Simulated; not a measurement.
# Ga4Y2, PBE: a self-consistent calculation at fixed positions

Program: an electronic-structure code (development build), plane waves with its own PAW datasets. The cell is strained, with displaced atoms. It was generated, and needn't be a real material.

## Input

Lengths are in Å, energies in eV and positions fractional. Keys for the starting density, mixing and convergence are left out.

```yaml
crystal:
  lattice:
    - [2.090777, 3.625076, 0.00234]
    - [-2.091731, 3.628266, 4.095049]
    - [2.077891, -3.614998, 4.076195]
  atoms:
    - { symbol: Ga, position: [0.333661, 0.402706, 0.104638] }
    - { symbol: Ga, position: [0.366473, 0.894654, 0.587393] }
    - { symbol: Ga, position: [0.733018, 0.091656, 0.407247] }
    - { symbol: Ga, position: [0.685021, 0.608982, 0.869479] }
    - { symbol: "Y", position: [0.99077, 0.023371, 0.985181] }
    - { symbol: "Y", position: [0.01506, 0.44715, 0.474158] }
kpoints:
  mp_grid: { grid: [5, 4, 4], shift: [0.0, 0.0, 0.5] }
magnetization:
  spin_polarized: false
scf:
  occupations: { method: fermi_dirac }
  lower_state_search: "off"
hamiltonian:
  pseudopotentials: { kind: paw }
  xc: pbe
basis:
  ecutwfc: 420
```

## Result

- Free energy: -22831.5239 eV per cell, -3805.2540 eV per atom (its zero depends on the PAW datasets)
- Energy extrapolated to zero smearing: -22831.4773 eV per cell
- Valence electrons: 74
- k-points at the start of the run: 40
- Spin: not polarised

Electrons near each atom are the smooth valence density's integral over a sphere (radii in Å: Ga 1.40, Y 1.40). The spheres may overlap, only waves up to 11 Å⁻¹ are summed, and the values aren't ionic charges.

| Atom | Electrons |
|---|---|
| Ga 1 | 12.34 |
| Ga 2 | 12.55 |
| Ga 3 | 12.44 |
| Ga 4 | 12.45 |
| Y 5 | 8.88 |
| Y 6 | 8.88 |

Long-wave Fourier components of the smooth valence density, as its integral over the cell times exp(-iG·r), in electrons:

| h k l | d, Å | Re | Im |
|---|---|---|---|
| 0 1 0 | 5.427 | 0.74 | -2.55 |
| 0 0 1 | 5.403 | -2.39 | 0.46 |
| 0 1 1 | 4.086 | -28.6 | 0.82 |
| 1 1 0 | 3.726 | 0.40 | -2.85 |
| 1 0 -1 | 3.723 | 2.79 | 1.63 |
| 1 1 -1 | 3.623 | -16.5 | 6.08 |
| 1 0 0 | 3.620 | -4.16 | 2.83 |
| 0 1 -1 | 3.615 | 1.22 | -0.20 |
| 1 2 0 | 2.715 | 33.1 | -3.11 |
| 0 2 0 | 2.714 | 18.2 | 1.65 |
| 1 -1 -1 | 2.711 | 21.9 | -5.52 |
| 1 1 1 | 2.708 | 23.8 | 0.14 |
| 1 0 -2 | 2.707 | 33.4 | -9.44 |
| 0 0 2 | 2.701 | 17.6 | 2.79 |

This state isn't known to be the ground state.
